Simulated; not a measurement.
# SnCaO4Li2, HSE06: a self-consistent calculation at fixed positions

Program: an electronic-structure code (development build), plane waves with its own PAW datasets. The cell is a known structure type with other elements put in, then strained and with its atoms displaced. It was generated, and needn't be a real material.

## Input

Lengths are in Å, energies in eV and positions fractional. Keys for the starting density, mixing and convergence are left out.

```yaml
crystal:
  lattice:
    - [-2.698376, 2.502444, 3.405501]
    - [2.710545, -2.573406, 3.470189]
    - [2.815932, 2.690962, -3.46072]
  atoms:
    - { symbol: Sn, position: [0.011773, 0.99345, 0.005753] }
    - { symbol: Ca, position: [0.505586, 0.483679, 0.992271] }
    - { symbol: O, position: [0.327326, 0.351005, 0.38371] }
    - { symbol: O, position: [0.675087, 0.053966, 0.031059] }
    - { symbol: O, position: [0.922858, 0.939882, 0.62614] }
    - { symbol: O, position: [0.054153, 0.664162, 0.964854] }
    - { symbol: Li, position: [0.752903, 0.260973, 0.513309] }
    - { symbol: Li, position: [0.22854, 0.740778, 0.468219] }
kpoints:
  mp_grid: { grid: [3, 3, 3], shift: [0, 0, 0] }
magnetization:
  spin_polarized: false
scf:
  occupations: { method: fermi_dirac }
hamiltonian:
  pseudopotentials: { kind: paw }
  xc: hse06
basis:
  ecutwfc: 420
```

## Result

The hybrid ran on the mesh above. Its free energy and density were then corrected to a 5×4×5 mesh, by adding the change that a PBE run showed between the two meshes.

- Free energy: -10526.0442 eV per cell, -1315.7555 eV per atom (its zero depends on the PAW datasets)
- Valence electrons: 54
- k-points at the start of the run: 14
- Spin: not polarised

Electrons near each atom are the smooth valence density's integral over a sphere (radii in Å: Sn 1.40, Ca 1.40, O 0.95, Li 1.40). The spheres may overlap, only waves up to 11 Å⁻¹ are summed, and the values aren't ionic charges.

| Atom | Electrons |
|---|---|
| Sn 1 | 15.16 |
| Ca 2 | 8.32 |
| O 3 | 5.85 |
| O 4 | 5.84 |
| O 5 | 5.94 |
| O 6 | 6.01 |
| Li 7 | 3.29 |
| Li 8 | 2.98 |

Long-wave Fourier components of the smooth valence density, as its integral over the cell times exp(-iG·r), in electrons:

| h k l | d, Å | Re | Im |
|---|---|---|---|
| 0 1 0 | 4.314 | 7.02 | 0.16 |
| 1 0 -1 | 4.296 | 8.15 | -1.79 |
| 0 1 -1 | 4.184 | 9.58 | 0.91 |
| 1 0 0 | 4.100 | 8.18 | 0.31 |
| 0 0 1 | 3.867 | 14.8 | 0.10 |
| 1 -1 0 | 3.701 | 14.1 | -0.57 |
| 1 1 -1 | 3.437 | 8.60 | 0.11 |
| 1 -1 -1 | 2.761 | 2.14 | -2.22 |
| 1 -1 1 | 2.594 | 4.56 | -1.59 |
| 1 1 -2 | 2.586 | 14.7 | 12.5 |
| 1 1 0 | 2.553 | 14.9 | 15.2 |
| 0 2 -1 | 2.541 | 14.3 | -11.5 |
| 2 0 -1 | 2.497 | 16.0 | -15.9 |
| 1 0 -2 | 2.340 | -4.03 | 5.15 |

This state isn't known to be the ground state.
